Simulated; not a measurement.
# Ca8N4H4, r2SCAN: a self-consistent calculation at fixed positions

Program: an electronic-structure code (development build), plane waves with its own PAW datasets. The cell is a slab in vacuum. It was generated, and needn't be a real material.

## Input

Lengths are in Å, energies in eV and positions fractional. Keys for the starting density, mixing and convergence are left out.

```yaml
crystal:
  lattice:
    - [7.077583, 0.0, 0.0]
    - [3.491814, -6.05599, 0.0]
    - [0.0, 0.0, 15.698898]
  atoms:
    - { symbol: Ca, position: [0.514307, 0.529819, 0.316097] }
    - { symbol: Ca, position: [0.019483, 0.041105, 0.311198] }
    - { symbol: Ca, position: [0.051721, 0.527103, 0.320183] }
    - { symbol: Ca, position: [0.885845, 0.351573, 0.143224] }
    - { symbol: Ca, position: [0.367211, 0.378336, 0.154681] }
    - { symbol: Ca, position: [0.880476, 0.890479, 0.144234] }
    - { symbol: Ca, position: [0.51214, 0.072361, 0.317088] }
    - { symbol: Ca, position: [0.336059, 0.893253, 0.140483] }
    - { symbol: "N", position: [0.192, 0.214257, 0.231489] }
    - { symbol: "N", position: [0.039519, 0.036183, 0.049388] }
    - { symbol: "N", position: [0.689648, 0.215557, 0.231376] }
    - { symbol: "N", position: [0.195039, 0.711093, 0.230545] }
    - { symbol: H, position: [0.548282, 0.544357, 0.047521] }
    - { symbol: H, position: [0.701696, 0.704281, 0.230331] }
    - { symbol: H, position: [0.040617, 0.536928, 0.048318] }
    - { symbol: H, position: [0.535634, 0.042484, 0.047406] }
kpoints:
  mp_grid: { grid: [3, 3, 1], shift: [0.0, 0.5, 0.0] }
magnetization:
  spin_polarized: false
scf:
  occupations: { method: methfessel_paxton, width: 0.1649 }
  lower_state_search: "off"
hamiltonian:
  pseudopotentials: { kind: paw }
  xc: r2scan
basis:
  ecutwfc: 500
```

## Result

- Free energy: -16179.1458 eV per cell, -1011.1966 eV per atom (its zero depends on the PAW datasets)
- Energy extrapolated to zero smearing: -16179.1272 eV per cell
- Valence electrons: 104
- k-points at the start of the run: 5
- Spin: not polarised

Electrons near each atom are the smooth valence density's integral over a sphere (radii in Å: Ca 1.40, N 1.02, H 0.66). The spheres may overlap, only waves up to 11 Å⁻¹ are summed, and the values aren't ionic charges.

| Atom | Electrons |
|---|---|
| Ca 1 | 8.59 |
| Ca 2 | 8.63 |
| Ca 3 | 8.55 |
| Ca 4 | 8.57 |
| Ca 5 | 8.63 |
| Ca 6 | 8.59 |
| Ca 7 | 8.57 |
| Ca 8 | 8.58 |
| N 9 | 4.82 |
| N 10 | 4.44 |
| N 11 | 4.83 |
| N 12 | 4.82 |
| H 13 | 0.57 |
| H 14 | 0.64 |
| H 15 | 0.57 |
| H 16 | 0.57 |

Long-wave Fourier components of the smooth valence density, as the integral over the cell of the density times exp(-iG·r), in electrons:

| h k l | d, Å | Re | Im |
|---|---|---|---|
| 0 0 1 | 15.699 | 17.9 | -84.1 |
| 0 0 2 | 7.849 | -41.8 | -16.4 |
| 1 0 0 | 6.131 | 6.90 | -9.06 |
| 1 1 0 | 6.090 | 10.3 | 3.31 |
| 0 1 0 | 6.056 | 5.36 | -9.50 |
| 1 0 1 | 5.711 | -2.18 | -5.14 |
| 1 0 -1 | 5.711 | 13.4 | 2.32 |
| 1 1 1 | 5.678 | 9.54 | -10.8 |
| 1 1 -1 | 5.678 | 0.43 | 4.08 |
| 0 1 1 | 5.650 | -2.59 | -3.31 |
| 0 1 -1 | 5.650 | 14.2 | 1.39 |
| 0 0 3 | 5.233 | 0.09 | 6.74 |
| 1 0 2 | 4.832 | 0.14 | -0.03 |
| 1 0 -2 | 4.832 | 3.04 | 10.2 |

This state isn't known to be the ground state.
